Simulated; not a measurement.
# Pt3S4Cs2, r2SCANh: a self-consistent calculation at fixed positions

Program: an electronic-structure code (development build), plane waves with its own PAW datasets. The cell matches entry 1537353 of the Crystallography Open Database, at 0.982 times its volume per atom.

## Input

Lengths are in Å, energies in eV and positions fractional. Keys for the starting density, mixing and convergence are left out.

```yaml
crystal:
  lattice:
    - [-5.397681, 0.0, 3.175983]
    - [5.397681, 0.0, 3.175983]
    - [0.0, 6.759527, 3.175983]
  atoms:
    - { symbol: Pt, position: [0.0, 0.0, 0.0] }
    - { symbol: S, position: [0.719, 0.049, 0.232] }
    - { symbol: S, position: [0.281, 0.951, 0.768] }
    - { symbol: S, position: [0.951, 0.281, 0.768] }
    - { symbol: S, position: [0.049, 0.719, 0.232] }
    - { symbol: Pt, position: [0.0, 0.5, 0.0] }
    - { symbol: Pt, position: [0.5, 0.0, 0.0] }
    - { symbol: Cs, position: [0.658, 0.658, 0.684] }
    - { symbol: Cs, position: [0.342, 0.342, 0.316] }
kpoints:
  mp_grid: { grid: [2, 2, 2], shift: [0, 0, 0] }
magnetization:
  spin_polarized: false
scf:
  occupations: { method: fermi_dirac }
hamiltonian:
  pseudopotentials: { kind: paw }
  xc: r2scanh
basis:
  ecutwfc: 500
```

## Result

The hybrid ran on the mesh above. Its free energy and density were then corrected to a 4×4×3 mesh, by adding the change that an r2SCAN run showed between the two meshes.

- Free energy: -52609.0654 eV per cell, -5845.4517 eV per atom (its zero depends on the PAW datasets)
- Valence electrons: 96
- k-points at the start of the run: 5
- Spin: not polarised

Electrons near each atom are the smooth valence density's integral over a sphere (radii in Å: Pt 1.40, S 1.32, Cs 1.40). The spheres may overlap, only waves up to 11 Å⁻¹ are summed, and the values aren't ionic charges.

| Atom | Electrons |
|---|---|
| Pt 1 | 17.19 |
| S 2 | 5.46 |
| S 3 | 5.46 |
| S 4 | 5.46 |
| S 5 | 5.46 |
| Pt 6 | 17.09 |
| Pt 7 | 17.09 |
| Cs 8 | 6.69 |
| Cs 9 | 6.69 |

Long-wave Fourier components of the smooth valence density, as its integral over the cell times exp(-iG·r), in electrons:

| h k l | d, Å | Re | Im |
|---|---|---|---|
| 0 0 1 | 6.760 | 45.2 | 0.00 |
| 1 -1 0 | 5.398 | -12.0 | 0.00 |
| 0 1 0 | 5.074 | 15.3 | 0.00 |
| 0 1 1 | 5.074 | 15.3 | 0.00 |
| 1 0 0 | 5.074 | 15.3 | 0.00 |
| 1 0 1 | 5.074 | 15.3 | 0.00 |
| 1 -1 1 | 4.218 | -18.4 | 0.00 |
| 1 -1 -1 | 4.218 | -18.4 | 0.00 |
| 0 1 2 | 3.479 | 16.0 | 0.00 |
| 0 1 -1 | 3.479 | 16.0 | 0.00 |
| 1 0 2 | 3.479 | 16.0 | 0.00 |
| 1 0 -1 | 3.479 | 16.0 | 0.00 |
| 0 0 2 | 3.380 | 18.9 | 0.00 |
| 1 1 1 | 3.176 | 6.44 | 0.00 |

This state isn't known to be the ground state.
